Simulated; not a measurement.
# Al5Zr2, r2SCAN: a self-consistent calculation at fixed positions

Program: an electronic-structure code (development build), plane waves with its own PAW datasets. The cell is a crystal's, with a point defect. It was generated, and needn't be a real material.

## Input

Lengths are in Å, energies in eV and positions fractional. Keys for the starting density, mixing and convergence are left out.

```yaml
crystal:
  lattice:
    - [-0.025901, 3.996486, -0.060299]
    - [4.116979, -0.025901, -0.058697]
    - [2.172388, 2.115603, -8.530531]
  atoms:
    - { symbol: Al, position: [0.699704, 0.225303, 0.523944] }
    - { symbol: Zr, position: [0.102382, 0.111245, 0.784949] }
    - { symbol: Zr, position: [0.809161, 0.810035, 0.254385] }
    - { symbol: Al, position: [0.487192, 0.034106, 0.976418] }
    - { symbol: Al, position: [0.026574, 0.500752, 0.987013] }
    - { symbol: Al, position: [0.418093, 0.396491, 0.249193] }
    - { symbol: Al, position: [0.669012, 0.636983, 0.71177] }
kpoints:
  mp_grid: { grid: [5, 5, 2], shift: [0.0, 0.5, 0.0] }
magnetization:
  spin_polarized: false
scf:
  occupations: { method: fermi_dirac }
  lower_state_search: "off"
hamiltonian:
  pseudopotentials: { kind: paw }
  xc: r2scan
basis:
  ecutwfc: 500
```

## Result

- Free energy: -11091.4567 eV per cell, -1584.4938 eV per atom (its zero depends on the PAW datasets)
- Energy extrapolated to zero smearing: -11091.3886 eV per cell
- Valence electrons: 39
- k-points at the start of the run: 26
- Spin: not polarised

Electrons near each atom are the smooth valence density's integral over a sphere (radii in Å: Al 1.40, Zr 1.40). The spheres may overlap, only waves up to 11 Å⁻¹ are summed, and the values aren't ionic charges.

| Atom | Electrons |
|---|---|
| Al 1 | 2.06 |
| Zr 2 | 10.32 |
| Zr 3 | 10.11 |
| Al 4 | 2.31 |
| Al 5 | 2.25 |
| Al 6 | 2.29 |
| Al 7 | 2.14 |

Long-wave Fourier components of the smooth valence density, as its integral over the cell times exp(-iG·r), in electrons:

| h k l | d, Å | Re | Im |
|---|---|---|---|
| 0 0 1 | 8.465 | 3.97 | 0.64 |
| 0 0 2 | 4.233 | -14.2 | 3.55 |
| 0 1 1 | 4.026 | 12.1 | 2.77 |
| 0 1 0 | 3.972 | 7.23 | 1.02 |
| 1 0 1 | 3.915 | 11.8 | 0.84 |
| 1 0 0 | 3.862 | 7.02 | 3.68 |
| 0 1 2 | 3.373 | -4.19 | -0.59 |
| 1 0 2 | 3.309 | -4.33 | 0.24 |
| 0 1 -1 | 3.279 | -8.19 | -3.51 |
| 1 0 -1 | 3.214 | -7.33 | -4.76 |
| 1 -1 0 | 2.886 | 10.7 | 0.01 |
| 1 1 1 | 2.847 | 8.70 | 3.55 |
| 0 0 3 | 2.822 | -2.50 | 1.85 |
| 1 1 2 | 2.734 | 4.26 | 1.49 |

This state isn't known to be the ground state.
